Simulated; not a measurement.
# Ba2Mg2F8, PBE: a self-consistent calculation at fixed positions

Program: an electronic-structure code (development build), plane waves with its own PAW datasets. The cell is strained, with displaced atoms. It was generated, and needn't be a real material.

## Input

Lengths are in Å, energies in eV and positions fractional. Keys for the starting density, mixing and convergence are left out.

```yaml
crystal:
  lattice:
    - [4.069478, -0.018119, 0.003853]
    - [2.066597, -7.251059, 0.04024]
    - [-0.005433, 0.030727, -5.802735]
  atoms:
    - { symbol: Ba, position: [0.848441, 0.300277, 0.464323] }
    - { symbol: Ba, position: [0.144972, 0.699386, 0.970347] }
    - { symbol: Mg, position: [0.423922, 0.168606, 0.989718] }
    - { symbol: Mg, position: [0.582031, 0.826955, 0.495554] }
    - { symbol: F, position: [0.29384, 0.392819, 0.202461] }
    - { symbol: F, position: [0.697927, 0.609379, 0.701232] }
    - { symbol: F, position: [0.330649, 0.331452, 0.737958] }
    - { symbol: F, position: [0.66821, 0.662399, 0.236416] }
    - { symbol: F, position: [0.466804, 0.051735, 0.312276] }
    - { symbol: F, position: [0.515334, 0.948914, 0.808889] }
    - { symbol: F, position: [0.918477, 0.158542, 0.994951] }
    - { symbol: F, position: [0.082939, 0.839867, 0.498933] }
kpoints:
  mp_grid: { grid: [5, 3, 3], shift: [0.0, 0.5, 0.0] }
magnetization:
  spin_polarized: false
scf:
  occupations: { method: fermi_dirac }
  lower_state_search: "off"
hamiltonian:
  pseudopotentials: { kind: paw }
  xc: pbe
basis:
  ecutwfc: 420
```

## Result

- Free energy: -22235.6410 eV per cell, -1852.9701 eV per atom (its zero depends on the PAW datasets)
- Energy extrapolated to zero smearing: -22235.6410 eV per cell
- Valence electrons: 96
- k-points at the start of the run: 23
- Spin: not polarised

Electrons near each atom are the smooth valence density's integral over a sphere (radii in Å: Ba 1.40, Mg 1.40, F 0.96). The spheres may overlap, only waves up to 11 Å⁻¹ are summed, and the values aren't ionic charges.

| Atom | Electrons |
|---|---|
| Ba 1 | 7.37 |
| Ba 2 | 7.37 |
| Mg 3 | 10.02 |
| Mg 4 | 9.98 |
| F 5 | 6.75 |
| F 6 | 6.75 |
| F 7 | 6.76 |
| F 8 | 6.76 |
| F 9 | 6.75 |
| F 10 | 6.77 |
| F 11 | 6.74 |
| F 12 | 6.74 |

Long-wave Fourier components of the smooth valence density, as its integral over the cell times exp(-iG·r), in electrons:

| h k l | d, Å | Re | Im |
|---|---|---|---|
| 0 1 0 | 7.242 | 6.46 | 0.06 |
| 0 0 1 | 5.803 | -0.09 | 0.27 |
| 0 1 -1 | 4.552 | 1.98 | -14.8 |
| 0 1 1 | 4.505 | -1.81 | -13.5 |
| 1 1 0 | 3.927 | -19.3 | -0.69 |
| 1 0 0 | 3.909 | -18.8 | -0.47 |
| 0 2 0 | 3.621 | -14.6 | -0.59 |
| 1 1 -1 | 3.259 | -0.51 | 10.8 |
| 1 1 1 | 3.245 | 0.56 | 10.4 |
| 1 0 1 | 3.243 | -0.40 | -9.84 |
| 1 0 -1 | 3.240 | 0.79 | -8.73 |
| 1 2 0 | 3.125 | 6.26 | -0.07 |
| 1 -1 0 | 3.098 | 4.29 | -0.60 |
| 0 2 -1 | 3.087 | 4.36 | -20.9 |

This state isn't known to be the ground state.
